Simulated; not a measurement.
# Co2Ni4Ir6, r2SCAN: a self-consistent calculation at fixed positions

Program: an electronic-structure code (development build), plane waves with its own PAW datasets. The cell is a known structure type with other elements put in, at an estimated volume. It was generated, and needn't be a real material.

## Input

Lengths are in Å, energies in eV and positions fractional. Keys for the starting density, mixing and convergence are left out.

```yaml
crystal:
  lattice:
    - [10.213935, 0.0, 0.0]
    - [0.0, 4.320825, 0.0]
    - [0.0, 0.0, 3.471772]
  atoms:
    - { symbol: Co, position: [0.25, 0.25, 0.3432] }
    - { symbol: Co, position: [0.75, 0.75, 0.6568] }
    - { symbol: Ni, position: [0.0843, 0.75, 0.8067] }
    - { symbol: Ni, position: [0.4157, 0.75, 0.8067] }
    - { symbol: Ni, position: [0.5843, 0.25, 0.1933] }
    - { symbol: Ni, position: [0.9157, 0.25, 0.1933] }
    - { symbol: Ir, position: [0.25, 0.75, 0.437] }
    - { symbol: Ir, position: [0.75, 0.25, 0.563] }
    - { symbol: Ir, position: [0.09, 0.25, 0.866] }
    - { symbol: Ir, position: [0.41, 0.25, 0.866] }
    - { symbol: Ir, position: [0.59, 0.75, 0.134] }
    - { symbol: Ir, position: [0.91, 0.75, 0.134] }
kpoints:
  mp_grid: { grid: [2, 4, 5], shift: [0.0, 0.0, 0.0] }
magnetization:
  spin_polarized: false
scf:
  occupations: { method: fermi_dirac }
  lower_state_search: "off"
hamiltonian:
  pseudopotentials: { kind: paw }
  xc: r2scan
basis:
  ecutwfc: 500
```

## Result

- Free energy: -105316.8632 eV per cell, -8776.4053 eV per atom (its zero depends on the PAW datasets)
- Energy extrapolated to zero smearing: -105316.5517 eV per cell
- Valence electrons: 208
- k-points at the start of the run: 18
- Spin: not polarised

Electrons near each atom are the smooth valence density's integral over a sphere (radii in Å: Co 1.39, Ni 1.38, Ir 1.40). The spheres may overlap, only waves up to 11 Å⁻¹ are summed, and the values aren't ionic charges.

| Atom | Electrons |
|---|---|
| Co 1 | 17.95 |
| Co 2 | 17.95 |
| Ni 3 | 19.31 |
| Ni 4 | 19.31 |
| Ni 5 | 19.31 |
| Ni 6 | 19.31 |
| Ir 7 | 16.64 |
| Ir 8 | 16.64 |
| Ir 9 | 16.59 |
| Ir 10 | 16.59 |
| Ir 11 | 16.59 |
| Ir 12 | 16.59 |

Long-wave Fourier components of the smooth valence density, as its integral over the cell times exp(-iG·r), in electrons:

| h k l | d, Å | Re | Im |
|---|---|---|---|
| 2 0 0 | 5.107 | -2.79 | 0.00 |
| 1 1 0 | 3.979 | 0.56 | 0.00 |
| 1 -1 0 | 3.979 | -0.56 | 0.00 |
| 0 0 1 | 3.472 | 14.6 | 0.00 |
| 1 0 1 | 3.287 | 13.9 | 0.00 |
| 1 0 -1 | 3.287 | -13.9 | 0.00 |
| 2 0 1 | 2.871 | 51.0 | 0.00 |
| 2 0 -1 | 2.871 | 51.0 | 0.00 |
| 0 1 1 | 2.706 | -34.9 | 0.00 |
| 0 1 -1 | 2.706 | 34.9 | 0.00 |
| 3 1 0 | 2.674 | 22.3 | 0.00 |
| 3 -1 0 | 2.674 | -22.3 | 0.00 |
| 1 1 1 | 2.616 | -6.30 | 0.00 |
| 1 1 -1 | 2.616 | -6.30 | 0.00 |

This state isn't known to be the ground state.
